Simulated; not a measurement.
# MgSnNi2, PBE with spin-orbit coupling: a self-consistent calculation at fixed positions

Program: an electronic-structure code (development build), plane waves with its own PAW datasets. The cell is strained, with displaced atoms. It was generated, and needn't be a real material.

## Input

Lengths are in Å, energies in eV and positions fractional. Keys for the starting density, mixing and convergence are left out.

```yaml
crystal:
  lattice:
    - [4.4e-05, 3.050367, 3.147104]
    - [3.079224, -0.023848, 3.170997]
    - [3.00912, 3.004155, 0.046256]
  atoms:
    - { symbol: Mg, position: [0.51557, 0.494976, 0.516367] }
    - { symbol: Sn, position: [0.021493, 0.002776, 0.04914] }
    - { symbol: Ni, position: [0.224108, 0.241788, 0.278769], spin: 2, spin_axis: [1.0e-05, 0.69598, 0.71806] }
    - { symbol: Ni, position: [0.753287, 0.740104, 0.765341], spin: 2, spin_axis: [1.0e-05, 0.69598, 0.71806] }
kpoints:
  mp_grid: { grid: [5, 5, 5], shift: [0.5, 0.5, 0.5] }
magnetization:
  noncollinear: true
  spin_orbit: true
scf:
  occupations: { method: gaussian, width: 0.0129 }
hamiltonian:
  pseudopotentials: { kind: paw_fr }
  xc: pbe
basis:
  ecutwfc: 420
```

## Result

- Free energy: -19630.9754 eV per cell, -4907.7439 eV per atom (its zero depends on the PAW datasets)
- Energy extrapolated to zero smearing: -19630.9753 eV per cell
- Valence electrons: 60
- k-points at the start of the run: 125
- Spin: spinor wavefunctions, with every site's spin moment under 0.01 μB

Electrons near each atom are the smooth valence density's integral over a sphere (radii in Å: Mg 1.40, Sn 1.40, Ni 1.38). The spheres may overlap, only waves up to 11 Å⁻¹ are summed, and the values aren't ionic charges.

| Atom | Electrons |
|---|---|
| Mg 1 | 9.29 |
| Sn 2 | 12.54 |
| Ni 3 | 17.75 |
| Ni 4 | 17.73 |

Long-wave Fourier components of the smooth valence density, as its integral over the cell times exp(-iG·r), in electrons:

| h k l | d, Å | Re | Im |
|---|---|---|---|
| 0 1 0 | 3.593 | 1.54 | -0.41 |
| 1 0 0 | 3.557 | 4.31 | -0.30 |
| 1 1 1 | 3.554 | -0.52 | -2.83 |
| 0 0 1 | 3.485 | -0.04 | -1.84 |
| 1 1 0 | 3.135 | -11.9 | -5.36 |
| 0 1 1 | 3.043 | -12.4 | -0.94 |
| 1 0 1 | 3.038 | -12.9 | -3.16 |
| 1 2 1 | 2.209 | 33.9 | -2.49 |
| 2 1 1 | 2.190 | 32.9 | -3.51 |
| 1 -1 0 | 2.175 | 34.0 | -1.14 |
| 0 1 -1 | 2.174 | 33.4 | 6.81 |
| 1 0 -1 | 2.159 | 33.2 | 5.61 |
| 1 1 2 | 2.126 | 31.5 | -8.76 |
| 1 2 0 | 1.892 | -2.41 | -0.93 |

This state isn't known to be the ground state.
